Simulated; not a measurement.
# NaSe, HSE06: a self-consistent calculation at fixed positions

Program: an electronic-structure code (development build), plane waves with its own PAW datasets. The cell is a known structure type with other elements put in, at an estimated volume. It was generated, and needn't be a real material.

## Input

Lengths are in Å, energies in eV and positions fractional. Keys for the starting density, mixing and convergence are left out.

```yaml
crystal:
  lattice:
    - [0.0, 2.801784, 2.801784]
    - [2.801784, 0.0, 2.801784]
    - [2.801784, 2.801784, 0.0]
  atoms:
    - { symbol: Na, position: [0.0, 0.0, 0.0] }
    - { symbol: Se, position: [0.25, 0.25, 0.25] }
kpoints:
  mp_grid: { grid: [3, 3, 3], shift: [0, 0, 0] }
magnetization:
  spin_polarized: false
scf:
  occupations: { method: gaussian, width: 0.0235 }
hamiltonian:
  pseudopotentials: { kind: paw }
  xc: hse06
basis:
  ecutwfc: 420
```

## Result

The hybrid ran on the mesh above. Its free energy and density were then corrected to a 6×6×6 mesh, by adding the change that a PBE run showed between the two meshes.

- Free energy: -6956.0764 eV per cell, -3478.0382 eV per atom (its zero depends on the PAW datasets)
- Valence electrons: 25
- k-points at the start of the run: 4
- Spin: not polarised

Electrons near each atom are the smooth valence density's integral over a sphere (radii in Å: Na 1.40, Se 1.40). The spheres may overlap, only waves up to 11 Å⁻¹ are summed, and the values aren't ionic charges.

| Atom | Electrons |
|---|---|
| Na 1 | 8.87 |
| Se 2 | 14.94 |

Long-wave Fourier components of the smooth valence density, as its integral over the cell times exp(-iG·r), in electrons:

| h k l | d, Å | Re | Im |
|---|---|---|---|
| 0 0 1 | 3.235 | 6.83 | -11.4 |
| 0 1 0 | 3.235 | 6.83 | -11.4 |
| 1 0 0 | 3.235 | 6.83 | -11.4 |
| 1 1 1 | 3.235 | 6.83 | 11.4 |
| 0 1 1 | 2.802 | -3.89 | 0.00 |
| 1 0 1 | 2.802 | -3.89 | 0.00 |
| 1 1 0 | 2.802 | -3.89 | 0.00 |
| 0 1 -1 | 1.981 | 13.0 | 0.00 |
| 1 0 -1 | 1.981 | 13.0 | 0.00 |
| 1 1 2 | 1.981 | 13.0 | 0.00 |
| 1 -1 0 | 1.981 | 13.0 | 0.00 |
| 1 2 1 | 1.981 | 13.0 | 0.00 |
| 2 1 1 | 1.981 | 13.0 | 0.00 |
| 0 1 2 | 1.690 | 4.59 | 6.47 |

A later search on this cell and these settings reached a state 15 meV per atom lower, so the state above isn't the ground state.
